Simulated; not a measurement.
# Fe2Cr4S8, r2SCAN: a self-consistent calculation at fixed positions

Program: an electronic-structure code (development build), plane waves with its own PAW datasets. The cell is strained, with displaced atoms. It was generated, and needn't be a real material.

## Input

Lengths are in Å, energies in eV and positions fractional. Keys for the starting density, mixing and convergence are left out.

```yaml
crystal:
  lattice:
    - [-0.014756, 5.135703, 5.12568]
    - [5.130809, -0.021616, 5.13254]
    - [5.118774, 5.130528, -0.00958]
  atoms:
    - { symbol: Fe, position: [0.015663, 0.000117, 0.020655] }
    - { symbol: Fe, position: [0.245335, 0.296531, 0.21967] }
    - { symbol: Cr, position: [0.607709, 0.647634, 0.617777] }
    - { symbol: Cr, position: [0.1606, 0.59378, 0.631864] }
    - { symbol: Cr, position: [0.633971, 0.64194, 0.091009] }
    - { symbol: Cr, position: [0.600368, 0.167891, 0.640054] }
    - { symbol: S, position: [0.353503, 0.396647, 0.391551] }
    - { symbol: S, position: [0.359966, 0.880444, 0.907583] }
    - { symbol: S, position: [0.345984, 0.392526, 0.866836] }
    - { symbol: S, position: [0.889471, 0.390459, 0.926339] }
    - { symbol: S, position: [0.846886, 0.461016, 0.345593] }
    - { symbol: S, position: [0.858519, 0.877187, 0.900171] }
    - { symbol: S, position: [0.361993, 0.872652, 0.381672] }
    - { symbol: S, position: [0.870097, 0.881576, 0.374649] }
kpoints:
  mp_grid: { grid: [3, 3, 3], shift: [0.0, 0.0, 0.5] }
magnetization:
  spin_polarized: false
scf:
  occupations: { method: gaussian, width: 0.0199 }
  lower_state_search: "off"
hamiltonian:
  pseudopotentials: { kind: paw }
  xc: r2scan
basis:
  ecutwfc: 500
```

## Result

- Free energy: -29747.2041 eV per cell, -2124.8003 eV per atom (its zero depends on the PAW datasets)
- Energy extrapolated to zero smearing: -29747.2022 eV per cell
- Valence electrons: 136
- k-points at the start of the run: 14
- Spin: not polarised

Electrons near each atom are the smooth valence density's integral over a sphere (radii in Å: Fe 1.40, Cr 1.40, S 1.32). The spheres may overlap, only waves up to 11 Å⁻¹ are summed, and the values aren't ionic charges.

| Atom | Electrons |
|---|---|
| Fe 1 | 16.06 |
| Fe 2 | 15.70 |
| Cr 3 | 12.97 |
| Cr 4 | 13.40 |
| Cr 5 | 13.40 |
| Cr 6 | 12.92 |
| S 7 | 5.40 |
| S 8 | 5.50 |
| S 9 | 5.65 |
| S 10 | 5.40 |
| S 11 | 5.32 |
| S 12 | 5.27 |
| S 13 | 5.25 |
| S 14 | 5.34 |

Long-wave Fourier components of the smooth valence density, as its integral over the cell times exp(-iG·r), in electrons:

| h k l | d, Å | Re | Im |
|---|---|---|---|
| 0 1 0 | 5.947 | -11.1 | 5.03 |
| 1 0 0 | 5.936 | -5.42 | -3.04 |
| 0 0 1 | 5.928 | 4.19 | 1.60 |
| 1 1 1 | 5.914 | -6.94 | -5.91 |
| 1 0 1 | 5.144 | 7.89 | -6.58 |
| 1 1 0 | 5.134 | -2.64 | 2.73 |
| 0 1 1 | 5.132 | 5.72 | -1.25 |
| 1 -1 0 | 3.643 | 26.4 | 5.44 |
| 0 1 -1 | 3.640 | 22.8 | -0.08 |
| 1 0 -1 | 3.631 | 24.8 | 7.70 |
| 1 2 1 | 3.629 | 24.8 | -0.57 |
| 2 1 1 | 3.628 | 24.0 | -3.85 |
| 1 1 2 | 3.624 | 22.7 | -13.4 |
| 1 -1 1 | 3.108 | 25.3 | -24.6 |

This state isn't known to be the ground state.
